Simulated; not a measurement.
# ZnBa, a composed functional: a self-consistent calculation at fixed positions

Program: an electronic-structure code (development build), plane waves with its own PAW datasets. The cell is a known structure type with other elements put in, then strained and with its atoms displaced. It was generated, and needn't be a real material.

## Input

Lengths are in Å, energies in eV and positions fractional. Keys for the starting density, mixing and convergence are left out.

```yaml
crystal:
  lattice:
    - [0.068557, 3.036746, 3.044772]
    - [3.100712, 0.043996, 3.069333]
    - [3.066033, 3.026628, 0.078675]
  atoms:
    - { symbol: Zn, position: [0.44991, 0.50187, 0.456274] }
    - { symbol: Ba, position: [0.047785, 0.93358, 0.9855] }
kpoints:
  mp_grid: { grid: [5, 5, 5], shift: [0.0, 0.0, 0.0] }
magnetization:
  spin_polarized: false
scf:
  occupations: { method: fermi_dirac, width: 0.0403 }
  lower_state_search: "off"
hamiltonian:
  pseudopotentials: { kind: paw }
  xc: { exchange: rpbe, correlation: pbe }
basis:
  ecutwfc: 420
```

## Result

- Free energy: -9282.2065 eV per cell, -4641.1032 eV per atom (its zero depends on the PAW datasets)
- Energy extrapolated to zero smearing: -9282.2003 eV per cell
- Valence electrons: 22
- k-points at the start of the run: 63
- Spin: not polarised

Electrons near each atom are the smooth valence density's integral over a sphere (radii in Å: Zn 1.40, Ba 1.40). The spheres may overlap, only waves up to 11 Å⁻¹ are summed, and the values aren't ionic charges.

| Atom | Electrons |
|---|---|
| Zn 1 | 11.33 |
| Ba 2 | 7.54 |

Long-wave Fourier components of the smooth valence density, as its integral over the cell times exp(-iG·r), in electrons:

| h k l | d, Å | Re | Im |
|---|---|---|---|
| 1 1 1 | 3.567 | -3.29 | -4.11 |
| 0 1 0 | 3.498 | -5.11 | 1.90 |
| 1 0 0 | 3.461 | -4.49 | -4.11 |
| 0 0 1 | 3.445 | -4.45 | -2.08 |
| 0 1 1 | 3.048 | 11.2 | 3.89 |
| 1 1 0 | 3.016 | 11.4 | 2.93 |
| 1 0 1 | 3.009 | 10.3 | 4.05 |
| 1 2 1 | 2.181 | 6.91 | 4.49 |
| 1 1 2 | 2.153 | 5.76 | 5.48 |
| 2 1 1 | 2.149 | 5.58 | 5.10 |
| 1 -1 0 | 2.130 | 7.32 | 1.27 |
| 0 1 -1 | 2.112 | 7.57 | -1.47 |
| 1 0 -1 | 2.108 | 7.79 | -0.21 |
| 1 2 2 | 1.860 | -3.52 | -4.05 |

This state isn't known to be the ground state.
